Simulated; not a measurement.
# Li8Pb8, r2SCAN: a self-consistent calculation at fixed positions

Program: an electronic-structure code (development build), plane waves with its own PAW datasets. The cell is a known structure type with other elements put in, at an estimated volume. It was generated, and needn't be a real material.

## Input

Lengths are in Å, energies in eV and positions fractional. Keys for the starting density, mixing and convergence are left out.

```yaml
crystal:
  lattice:
    - [6.416488, 0.0, 0.0]
    - [0.0, 5.806977, 0.0]
    - [0.959548, 0.0, 10.527495]
  atoms:
    - { symbol: Li, position: [0.906, 0.402, 0.329] }
    - { symbol: Li, position: [0.594, 0.902, 0.171] }
    - { symbol: Li, position: [0.094, 0.598, 0.671] }
    - { symbol: Li, position: [0.406, 0.098, 0.829] }
    - { symbol: Li, position: [0.187, 0.669, 0.045] }
    - { symbol: Li, position: [0.313, 0.169, 0.455] }
    - { symbol: Li, position: [0.813, 0.331, 0.955] }
    - { symbol: Li, position: [0.687, 0.831, 0.545] }
    - { symbol: Pb, position: [0.005, 0.9143, 0.2992] }
    - { symbol: Pb, position: [0.495, 0.4143, 0.2008] }
    - { symbol: Pb, position: [0.995, 0.0857, 0.7008] }
    - { symbol: Pb, position: [0.505, 0.5857, 0.7992] }
    - { symbol: Pb, position: [0.188, 0.1626, 0.1011] }
    - { symbol: Pb, position: [0.312, 0.6626, 0.3989] }
    - { symbol: Pb, position: [0.812, 0.8374, 0.8989] }
    - { symbol: Pb, position: [0.688, 0.3374, 0.6011] }
kpoints:
  mp_grid: { grid: [3, 3, 2], shift: [0.5, 0.5, 0.0] }
magnetization:
  spin_polarized: false
scf:
  occupations: { method: fermi_dirac, width: 0.0183 }
  lower_state_search: "off"
hamiltonian:
  pseudopotentials: { kind: paw }
  xc: r2scan
basis:
  ecutwfc: 500
```

## Result

- Free energy: -97008.0108 eV per cell, -6063.0007 eV per atom (its zero depends on the PAW datasets)
- Energy extrapolated to zero smearing: -97008.0015 eV per cell
- Valence electrons: 136
- k-points at the start of the run: 8
- Spin: not polarised

Electrons near each atom are the smooth valence density's integral over a sphere (radii in Å: Li 1.40, Pb 1.40). The spheres may overlap, only waves up to 11 Å⁻¹ are summed, and the values aren't ionic charges.

| Atom | Electrons |
|---|---|
| Li 1 | 2.48 |
| Li 2 | 2.48 |
| Li 3 | 2.48 |
| Li 4 | 2.48 |
| Li 5 | 2.50 |
| Li 6 | 2.50 |
| Li 7 | 2.50 |
| Li 8 | 2.50 |
| Pb 9 | 12.20 |
| Pb 10 | 12.20 |
| Pb 11 | 12.20 |
| Pb 12 | 12.20 |
| Pb 13 | 12.20 |
| Pb 14 | 12.20 |
| Pb 15 | 12.20 |
| Pb 16 | 12.20 |

Long-wave Fourier components of the smooth valence density, as its integral over the cell times exp(-iG·r), in electrons:

| h k l | d, Å | Re | Im |
|---|---|---|---|
| 1 0 1 | 5.697 | -24.5 | 0.00 |
| 0 0 2 | 5.264 | -20.3 | 0.00 |
| 1 0 -1 | 5.255 | 23.4 | 0.00 |
| 0 1 1 | 5.085 | 6.24 | 0.00 |
| 0 1 -1 | 5.085 | 6.24 | 0.00 |
| 1 1 0 | 4.298 | 34.9 | 0.00 |
| 1 -1 0 | 4.298 | 34.9 | 0.00 |
| 1 1 1 | 4.067 | -10.9 | 0.00 |
| 1 -1 1 | 4.067 | 10.9 | 0.00 |
| 0 1 2 | 3.900 | -34.0 | 0.00 |
| 0 1 -2 | 3.900 | 34.0 | 0.00 |
| 1 1 -1 | 3.896 | -27.4 | 0.00 |
| 1 -1 -1 | 3.896 | 27.4 | 0.00 |
| 1 1 2 | 3.433 | -30.6 | 0.00 |

This state isn't known to be the ground state.
